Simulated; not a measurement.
# Se4Rh2NiF, PBE: a self-consistent calculation at fixed positions

Program: an electronic-structure code (development build), plane waves with its own PAW datasets. The cell is a crystal's, with a point defect. It was generated, and needn't be a real material.

## Input

Lengths are in Å, energies in eV and positions fractional. Keys for the starting density, mixing and convergence are left out.

```yaml
crystal:
  lattice:
    - [-0.010813, 3.681121, 0.015956]
    - [6.228418, -1.858812, -0.037898]
    - [3.041929, -0.033015, -5.536294]
  atoms:
    - { symbol: Se, position: [0.088492, 0.23319, 0.528305] }
    - { symbol: Se, position: [0.87815, 0.762732, 0.442223] }
    - { symbol: Se, position: [0.679103, 0.292355, 0.001691] }
    - { symbol: Se, position: [0.356124, 0.702236, 0.984379] }
    - { symbol: Rh, position: [0.770513, 0.473418, 0.277195] }
    - { symbol: Rh, position: [0.266038, 0.53133, 0.737164] }
    - { symbol: Ni, position: [0.001322, 0.992798, 0.01254] }
    - { symbol: F, position: [0.403425, 0.008999, 0.424697] }
kpoints:
  mp_grid: { grid: [5, 4, 3], shift: [0.0, 0.0, 0.5] }
magnetization:
  spin_polarized: false
scf:
  occupations: { method: fermi_dirac }
  lower_state_search: "off"
hamiltonian:
  pseudopotentials: { kind: paw }
  xc: pbe
basis:
  ecutwfc: 420
```

## Result

- Free energy: -41328.7681 eV per cell, -5166.0960 eV per atom (its zero depends on the PAW datasets)
- Energy extrapolated to zero smearing: -41328.6812 eV per cell
- Valence electrons: 123
- k-points at the start of the run: 31
- Spin: not polarised

Electrons near each atom are the smooth valence density's integral over a sphere (radii in Å: Se 1.40, Rh 1.40, Ni 1.38, F 0.96). The spheres may overlap, only waves up to 11 Å⁻¹ are summed, and the values aren't ionic charges.

| Atom | Electrons |
|---|---|
| Se 1 | 15.14 |
| Se 2 | 15.17 |
| Se 3 | 15.23 |
| Se 4 | 15.31 |
| Rh 5 | 16.63 |
| Rh 6 | 16.58 |
| Ni 7 | 17.52 |
| F 8 | 6.69 |

Long-wave Fourier components of the smooth valence density, as its integral over the cell times exp(-iG·r), in electrons:

| h k l | d, Å | Re | Im |
|---|---|---|---|
| 0 0 1 | 5.521 | 7.93 | -5.33 |
| 0 1 0 | 5.440 | -11.1 | 0.68 |
| 0 1 1 | 5.403 | 4.43 | -3.07 |
| 1 -1 0 | 3.488 | 5.61 | -0.33 |
| 1 0 0 | 3.486 | 16.1 | -0.14 |
| 1 -1 -1 | 3.195 | 17.5 | 2.59 |
| 0 1 -1 | 3.179 | 2.79 | 5.56 |
| 1 0 1 | 3.166 | 14.6 | -1.76 |
| 0 1 2 | 3.157 | 21.5 | -2.48 |
| 0 2 1 | 3.111 | 17.7 | -0.98 |
| 1 0 -1 | 2.769 | -32.1 | 4.57 |
| 0 0 2 | 2.761 | 34.2 | 8.88 |
| 1 -1 1 | 2.752 | -35.0 | 3.70 |
| 1 -2 -1 | 2.741 | 34.4 | -2.02 |

This state isn't known to be the ground state.
